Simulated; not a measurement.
# F6NaVCs2, a composed functional: a self-consistent calculation at fixed positions

Program: an electronic-structure code (development build), plane waves with its own PAW datasets. The cell is a known structure type with other elements put in, at an estimated volume. It was generated, and needn't be a real material. It carries a charge of -1 e.

## Input

Lengths are in Å, energies in eV and positions fractional. Keys for the starting density, mixing and convergence are left out.

```yaml
crystal:
  lattice:
    - [0.0, 4.396833, 4.396833]
    - [4.396833, 0.0, 4.396833]
    - [4.396833, 4.396833, 0.0]
  atoms:
    - { symbol: F, position: [0.785, 0.215, 0.215] }
    - { symbol: F, position: [0.215, 0.785, 0.215] }
    - { symbol: F, position: [0.215, 0.785, 0.785] }
    - { symbol: F, position: [0.785, 0.215, 0.785] }
    - { symbol: F, position: [0.215, 0.215, 0.785] }
    - { symbol: F, position: [0.785, 0.785, 0.215] }
    - { symbol: Na, position: [0.5, 0.5, 0.5] }
    - { symbol: V, position: [0.0, 0.0, 0.0] }
    - { symbol: Cs, position: [0.25, 0.25, 0.25] }
    - { symbol: Cs, position: [0.75, 0.75, 0.75] }
kpoints:
  mp_grid: { grid: [2, 2, 2], shift: [0, 0, 0] }
magnetization:
  spin_polarized: false
scf:
  occupations: { method: cold, width: 0.0286 }
hamiltonian:
  pseudopotentials: { kind: paw }
  xc: { preset: r2scan0, exx: 0.118 }
total_charge: -1
basis:
  ecutwfc: 500
```

## Result

The hybrid ran on the mesh above. Its free energy and density were then corrected to a 4×4×4 mesh, by adding the change that an r2SCAN run showed between the two meshes.

- Free energy: -20636.3730 eV per cell, -2063.6373 eV per atom (its zero depends on the PAW datasets)
- Valence electrons: 83
- k-points at the start of the run: 3
- Spin: not polarised

Electrons near each atom are the smooth valence density's integral over a sphere (radii in Å: F 0.96, Na 1.40, V 1.40, Cs 1.40). The spheres may overlap, only waves up to 11 Å⁻¹ are summed, and the values aren't ionic charges.

| Atom | Electrons |
|---|---|
| F 1 | 6.79 |
| F 2 | 6.79 |
| F 3 | 6.79 |
| F 4 | 6.79 |
| F 5 | 6.79 |
| F 6 | 6.79 |
| Na 7 | 8.22 |
| V 8 | 13.74 |
| Cs 9 | 6.74 |
| Cs 10 | 6.74 |

Long-wave Fourier components of the smooth valence density, as the integral over the cell of the density times exp(-iG·r), in electrons:

| h k l | d, Å | Re | Im |
|---|---|---|---|
| 0 0 1 | 5.077 | 11.6 | 0.00 |
| 0 1 0 | 5.077 | 11.6 | 0.00 |
| 1 0 0 | 5.077 | 11.6 | 0.00 |
| 1 1 1 | 5.077 | 11.6 | 0.00 |
| 0 1 1 | 4.397 | 21.4 | 0.00 |
| 1 0 1 | 4.397 | 21.4 | 0.00 |
| 1 1 0 | 4.397 | 21.4 | 0.00 |
| 0 1 -1 | 3.109 | 12.5 | 0.00 |
| 1 0 -1 | 3.109 | 12.5 | 0.00 |
| 1 1 2 | 3.109 | 12.5 | 0.00 |
| 1 2 1 | 3.109 | 12.5 | 0.00 |
| 1 -1 0 | 3.109 | 12.5 | 0.00 |
| 2 1 1 | 3.109 | 12.5 | 0.00 |
| 0 1 2 | 2.651 | -0.48 | 0.00 |

This state isn't known to be the ground state.
